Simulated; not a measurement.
# TeTh, LDA: a self-consistent calculation at fixed positions

Program: an electronic-structure code (development build), plane waves with its own PAW datasets. The cell is a known structure type with other elements put in, then strained and with its atoms displaced. It was generated, and needn't be a real material.

## Input

Lengths are in Å, energies in eV and positions fractional. Keys for the starting density, mixing and convergence are left out.

```yaml
crystal:
  lattice:
    - [-0.003201, 3.328008, 3.335952]
    - [3.339036, -0.006503, 3.339254]
    - [3.335471, 3.327745, -0.002938]
  atoms:
    - { symbol: Te, position: [0.011576, 0.970229, 0.022072] }
    - { symbol: Th, position: [0.50279, 0.550978, 0.520196] }
kpoints:
  mp_grid: { grid: [5, 5, 5], shift: [0.5, 0.5, 0.5] }
magnetization:
  spin_polarized: false
scf:
  occupations: { method: fermi_dirac }
  lower_state_search: "off"
hamiltonian:
  pseudopotentials: { kind: paw }
  xc: lda
basis:
  ecutwfc: 420
```

## Result

- Free energy: -19700.8426 eV per cell, -9850.4213 eV per atom (its zero depends on the PAW datasets)
- Energy extrapolated to zero smearing: -19700.7975 eV per cell
- Valence electrons: 28
- k-points at the start of the run: 63
- Spin: not polarised

Electrons near each atom are the smooth valence density's integral over a sphere (radii in Å: Te 1.40, Th 1.40). The spheres may overlap, only waves up to 11 Å⁻¹ are summed, and the values aren't ionic charges.

| Atom | Electrons |
|---|---|
| Te 1 | 14.21 |
| Th 2 | 8.48 |

Long-wave Fourier components of the smooth valence density, as its integral over the cell times exp(-iG·r), in electrons:

| h k l | d, Å | Re | Im |
|---|---|---|---|
| 0 1 0 | 3.858 | 5.72 | 3.98 |
| 1 0 0 | 3.853 | 5.60 | -0.73 |
| 0 0 1 | 3.852 | 5.56 | -0.85 |
| 1 1 1 | 3.848 | 6.24 | 2.33 |
| 1 1 0 | 3.339 | 14.5 | -0.37 |
| 0 1 1 | 3.339 | 14.3 | -1.51 |
| 1 0 1 | 3.331 | 14.5 | -2.80 |
| 1 2 1 | 2.361 | 8.75 | -0.29 |
| 1 0 -1 | 2.361 | 9.42 | 0.71 |
| 1 -1 0 | 2.361 | 9.13 | -1.26 |
| 0 1 -1 | 2.361 | 9.05 | 1.95 |
| 2 1 1 | 2.356 | 9.17 | -1.68 |
| 1 1 2 | 2.356 | 8.99 | -2.36 |
| 1 2 0 | 2.014 | 4.81 | 2.50 |

This state isn't known to be the ground state.
